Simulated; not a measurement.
# O2GaLi, a composed functional: a self-consistent calculation at fixed positions

Program: an electronic-structure code (development build), plane waves with its own PAW datasets. The cell is strained, with displaced atoms. It was generated, and needn't be a real material.

## Input

Lengths are in Å, energies in eV and positions fractional. Keys for the starting density, mixing and convergence are left out.

```yaml
crystal:
  lattice:
    - [2.910536, 0.057886, -0.037819]
    - [-1.405137, 2.445013, -0.015141]
    - [-1.501198, 0.730585, 4.891189]
  atoms:
    - { symbol: O, position: [0.24077, 0.75615, 0.732905] }
    - { symbol: O, position: [0.821213, 0.29279, 0.286913] }
    - { symbol: Ga, position: [0.471152, 0.329264, 0.487454] }
    - { symbol: Li, position: [0.992013, 0.985193, 0.997678] }
kpoints:
  mp_grid: { grid: [7, 7, 4], shift: [0.0, 0.5, 0.0] }
magnetization:
  spin_polarized: false
scf:
  occupations: { method: fermi_dirac }
  lower_state_search: "off"
hamiltonian:
  pseudopotentials: { kind: paw }
  xc: { exchange: r2scan, correlation: pbe }
basis:
  ecutwfc: 500
```

## Result

- Free energy: -5134.6778 eV per cell, -1283.6695 eV per atom (its zero depends on the PAW datasets)
- Energy extrapolated to zero smearing: -5134.6778 eV per cell
- Valence electrons: 28
- k-points at the start of the run: 99
- Spin: not polarised

Electrons near each atom are the smooth valence density's integral over a sphere (radii in Å: O 0.95, Ga 1.40, Li 1.40). The spheres may overlap, only waves up to 11 Å⁻¹ are summed, and the values aren't ionic charges.

| Atom | Electrons |
|---|---|
| O 1 | 5.84 |
| O 2 | 5.93 |
| Ga 3 | 13.83 |
| Li 4 | 3.28 |

Long-wave Fourier components of the smooth valence density, as the integral over the cell of the density times exp(-iG·r), in electrons:

| h k l | d, Å | Re | Im |
|---|---|---|---|
| 0 0 1 | 4.881 | -10.3 | -0.64 |
| 1 0 0 | 2.498 | -4.34 | -1.74 |
| 0 1 0 | 2.448 | -3.04 | -6.76 |
| 0 0 2 | 2.441 | 2.32 | 2.23 |
| 1 0 -1 | 2.436 | 1.90 | 1.93 |
| 1 -1 -1 | 2.433 | -2.59 | 6.48 |
| 1 -1 0 | 2.330 | -0.83 | -5.85 |
| 0 1 1 | 2.324 | -2.15 | 8.85 |
| 0 1 -1 | 2.074 | 11.9 | 5.58 |
| 1 0 1 | 2.059 | 14.1 | 0.46 |
| 1 -1 -2 | 2.052 | 11.3 | -5.80 |
| 1 0 -2 | 1.958 | -4.89 | -0.20 |
| 1 -1 1 | 1.878 | -1.44 | 4.70 |
| 0 1 2 | 1.865 | 1.59 | -6.79 |

This state isn't known to be the ground state.
